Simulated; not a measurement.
# PdTl2Cl6Br, a composed functional: a self-consistent calculation at fixed positions

Program: an electronic-structure code (development build), plane waves with its own PAW datasets. The cell is a crystal's, with a point defect. It was generated, and needn't be a real material.

## Input

Lengths are in Å, energies in eV and positions fractional. Keys for the starting density, mixing and convergence are left out.

```yaml
crystal:
  lattice:
    - [0.023164, 5.307237, 5.211481]
    - [5.248943, 0.016897, 5.217748]
    - [5.177849, 5.24241, 0.087991]
  atoms:
    - { symbol: Pd, position: [0.00969, 0.02755, 0.987544] }
    - { symbol: Tl, position: [0.253019, 0.258697, 0.233511] }
    - { symbol: Tl, position: [0.761646, 0.750649, 0.754303] }
    - { symbol: Cl, position: [0.760796, 0.233204, 0.248447] }
    - { symbol: Cl, position: [0.238806, 0.758078, 0.228243] }
    - { symbol: Cl, position: [0.234093, 0.77111, 0.771585] }
    - { symbol: Cl, position: [0.763854, 0.23556, 0.774523] }
    - { symbol: Cl, position: [0.230549, 0.229714, 0.761452] }
    - { symbol: Cl, position: [0.775983, 0.753179, 0.246591] }
    - { symbol: Br, position: [0.448645, 0.462312, 0.537862] }
kpoints:
  mp_grid: { grid: [3, 3, 3], shift: [0.5, 0.0, 0.5] }
magnetization:
  spin_polarized: false
scf:
  occupations: { method: fermi_dirac }
  lower_state_search: "off"
hamiltonian:
  pseudopotentials: { kind: paw }
  xc: { exchange: rpbe, correlation: lyp }
basis:
  ecutwfc: 420
```

## Result

- Free energy: -39167.7661 eV per cell, -3916.7766 eV per atom (its zero depends on the PAW datasets)
- Energy extrapolated to zero smearing: -39167.7081 eV per cell
- Valence electrons: 93
- k-points at the start of the run: 14
- Spin: not polarised

Electrons near each atom are the smooth valence density's integral over a sphere (radii in Å: Pd 1.40, Tl 1.40, Cl 1.28, Br 1.40). The spheres may overlap, only waves up to 11 Å⁻¹ are summed, and the values aren't ionic charges.

| Atom | Electrons |
|---|---|
| Pd 1 | 17.30 |
| Tl 2 | 11.06 |
| Tl 3 | 11.06 |
| Cl 4 | 6.17 |
| Cl 5 | 6.16 |
| Cl 6 | 6.16 |
| Cl 7 | 6.17 |
| Cl 8 | 6.36 |
| Cl 9 | 6.13 |
| Br 10 | 5.95 |

Long-wave Fourier components of the smooth valence density, as its integral over the cell times exp(-iG·r), in electrons:

| h k l | d, Å | Re | Im |
|---|---|---|---|
| 1 1 1 | 6.069 | 14.1 | -4.01 |
| 0 1 0 | 6.042 | 12.8 | -3.80 |
| 1 0 0 | 6.031 | 14.8 | -2.61 |
| 0 0 1 | 5.932 | 14.9 | 2.37 |
| 1 0 1 | 5.266 | 11.6 | -0.01 |
| 0 1 1 | 5.201 | 11.4 | -0.35 |
| 1 1 0 | 5.170 | 10.5 | 0.45 |
| 2 1 1 | 3.718 | 24.1 | -2.18 |
| 1 -1 0 | 3.718 | 24.7 | 0.85 |
| 1 2 1 | 3.700 | 23.7 | -3.06 |
| 1 1 2 | 3.683 | 24.7 | 0.28 |
| 0 1 -1 | 3.660 | 23.7 | -3.19 |
| 1 0 -1 | 3.633 | 23.8 | -1.94 |
| 2 0 1 | 3.183 | 7.69 | -1.72 |

This state isn't known to be the ground state.
